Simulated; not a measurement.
# Ba4Si4N8, revPBE: a self-consistent calculation at fixed positions

Program: an electronic-structure code (development build), plane waves with its own PAW datasets. The cell is strained, with displaced atoms. It was generated, and needn't be a real material.

## Input

Lengths are in Å, energies in eV and positions fractional. Keys for the starting density, mixing and convergence are left out.

```yaml
crystal:
  lattice:
    - [5.639328, 0.018722, -0.038537]
    - [2.800689, -5.55956, -0.009476]
    - [0.052155, 0.013077, -7.341333]
  atoms:
    - { symbol: Ba, position: [0.330677, 0.328203, 0.935541] }
    - { symbol: Ba, position: [0.164321, 0.667626, 0.43234] }
    - { symbol: Ba, position: [0.66261, 0.672176, 0.066793] }
    - { symbol: Ba, position: [0.840665, 0.321386, 0.5646] }
    - { symbol: Si, position: [0.052469, 0.897159, 0.854208] }
    - { symbol: Si, position: [0.447858, 0.097484, 0.360744] }
    - { symbol: Si, position: [0.95379, 0.102743, 0.139795] }
    - { symbol: Si, position: [0.54467, 0.90356, 0.638497] }
    - { symbol: "N", position: [0.394981, 0.210712, 0.583492] }
    - { symbol: "N", position: [0.104597, 0.79219, 0.082883] }
    - { symbol: "N", position: [0.602184, 0.794842, 0.421318] }
    - { symbol: "N", position: [0.900188, 0.20319, 0.918208] }
    - { symbol: "N", position: [0.3471, 0.801902, 0.746652] }
    - { symbol: "N", position: [0.151705, 0.19434, 0.253684] }
    - { symbol: "N", position: [0.646622, 0.196743, 0.246316] }
    - { symbol: "N", position: [0.842268, 0.802382, 0.749682] }
kpoints:
  mp_grid: { grid: [4, 3, 3], shift: [0.0, 0.0, 0.0] }
magnetization:
  spin_polarized: false
scf:
  occupations: { method: fermi_dirac, width: 0.0418 }
  lower_state_search: "off"
hamiltonian:
  pseudopotentials: { kind: paw }
  xc: revpbe
basis:
  ecutwfc: 420
```

## Result

- Free energy: -29475.1822 eV per cell, -1842.1989 eV per atom (its zero depends on the PAW datasets)
- Energy extrapolated to zero smearing: -29475.1822 eV per cell
- Valence electrons: 96
- k-points at the start of the run: 19
- Spin: not polarised

Electrons near each atom are the smooth valence density's integral over a sphere (radii in Å: Ba 1.40, Si 1.40, N 1.02). The spheres may overlap, only waves up to 11 Å⁻¹ are summed, and the values aren't ionic charges.

| Atom | Electrons |
|---|---|
| Ba 1 | 7.47 |
| Ba 2 | 7.47 |
| Ba 3 | 7.46 |
| Ba 4 | 7.47 |
| Si 5 | 5.91 |
| Si 6 | 6.05 |
| Si 7 | 5.98 |
| Si 8 | 6.14 |
| N 9 | 5.16 |
| N 10 | 5.13 |
| N 11 | 5.20 |
| N 12 | 5.17 |
| N 13 | 5.21 |
| N 14 | 5.20 |
| N 15 | 5.15 |
| N 16 | 5.15 |

Long-wave Fourier components of the smooth valence density, as the integral over the cell of the density times exp(-iG·r), in electrons:

| h k l | d, Å | Re | Im |
|---|---|---|---|
| 0 0 1 | 7.341 | -0.24 | -0.09 |
| 0 1 0 | 5.569 | 6.50 | -0.18 |
| 1 0 0 | 5.044 | 0.09 | -0.63 |
| 1 1 0 | 5.017 | -0.37 | -0.14 |
| 0 1 -1 | 4.444 | 3.55 | -0.11 |
| 0 1 1 | 4.429 | -3.81 | 0.20 |
| 1 0 1 | 4.185 | 6.19 | 0.20 |
| 1 1 1 | 4.163 | 6.42 | 0.00 |
| 1 0 -1 | 4.130 | 6.37 | -0.01 |
| 1 1 -1 | 4.122 | 6.18 | 0.13 |
| 0 0 2 | 3.670 | 3.74 | -0.35 |
| 1 -1 0 | 3.110 | 0.18 | 0.59 |
| 1 2 0 | 3.091 | 0.05 | -0.49 |
| 0 1 -2 | 3.070 | -8.07 | -0.09 |

This state isn't known to be the ground state.
